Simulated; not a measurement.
# Li2PbCd, a composed functional: a self-consistent calculation at fixed positions

Program: an electronic-structure code (development build), plane waves with its own PAW datasets. The cell matches entry 1524769 of the Crystallography Open Database, at 1.042 times its volume per atom.

## Input

Lengths are in Å, energies in eV and positions fractional. Keys for the starting density, mixing and convergence are left out.

```yaml
crystal:
  lattice:
    - [0.0, 3.46622598, 3.46622598]
    - [3.46622598, 0.0, 3.46622598]
    - [3.46622598, 3.46622598, 0.0]
  atoms:
    - { symbol: Li, position: [0.25, 0.25, 0.25] }
    - { symbol: Pb, position: [0.0, 0.0, 0.0] }
    - { symbol: Cd, position: [0.75, 0.75, 0.75] }
    - { symbol: Li, position: [0.5, 0.5, 0.5] }
kpoints:
  mp_grid: { grid: [5, 5, 5], shift: [0.0, 0.0, 0.0] }
magnetization:
  spin_polarized: false
scf:
  occupations: { method: fermi_dirac, width: 0.013 }
  lower_state_search: "off"
hamiltonian:
  pseudopotentials: { kind: paw }
  xc: { exchange: rpw86, correlation: lda }
basis:
  ecutwfc: 420
```

## Result

- Free energy: -20861.7018 eV per cell, -5215.4254 eV per atom (its zero depends on the PAW datasets)
- Energy extrapolated to zero smearing: -20861.7007 eV per cell
- Valence electrons: 40
- k-points at the start of the run: 10
- Spin: not polarised

Electrons near each atom are the smooth valence density's integral over a sphere (radii in Å: Li 1.40, Pb 1.40, Cd 1.40). The spheres may overlap, only waves up to 11 Å⁻¹ are summed, and the values aren't ionic charges.

| Atom | Electrons |
|---|---|
| Li 1 | 2.53 |
| Pb 2 | 12.20 |
| Cd 3 | 18.82 |
| Li 4 | 2.47 |

Long-wave Fourier components of the smooth valence density, as its integral over the cell times exp(-iG·r), in electrons:

| h k l | d, Å | Re | Im |
|---|---|---|---|
| 0 0 1 | 4.003 | 7.59 | 13.7 |
| 0 1 0 | 4.003 | 7.59 | 13.7 |
| 1 0 0 | 4.003 | 7.59 | 13.7 |
| 1 1 1 | 4.003 | 7.59 | -13.7 |
| 0 1 1 | 3.466 | -6.09 | 0.00 |
| 1 0 1 | 3.466 | -6.09 | 0.00 |
| 1 1 0 | 3.466 | -6.09 | 0.00 |
| 0 1 -1 | 2.451 | 20.5 | 0.00 |
| 1 0 -1 | 2.451 | 20.5 | 0.00 |
| 1 1 2 | 2.451 | 20.5 | 0.00 |
| 1 -1 0 | 2.451 | 20.5 | 0.00 |
| 1 2 1 | 2.451 | 20.5 | 0.00 |
| 2 1 1 | 2.451 | 20.5 | 0.00 |
| 0 1 2 | 2.090 | 2.99 | -8.18 |

This state isn't known to be the ground state.
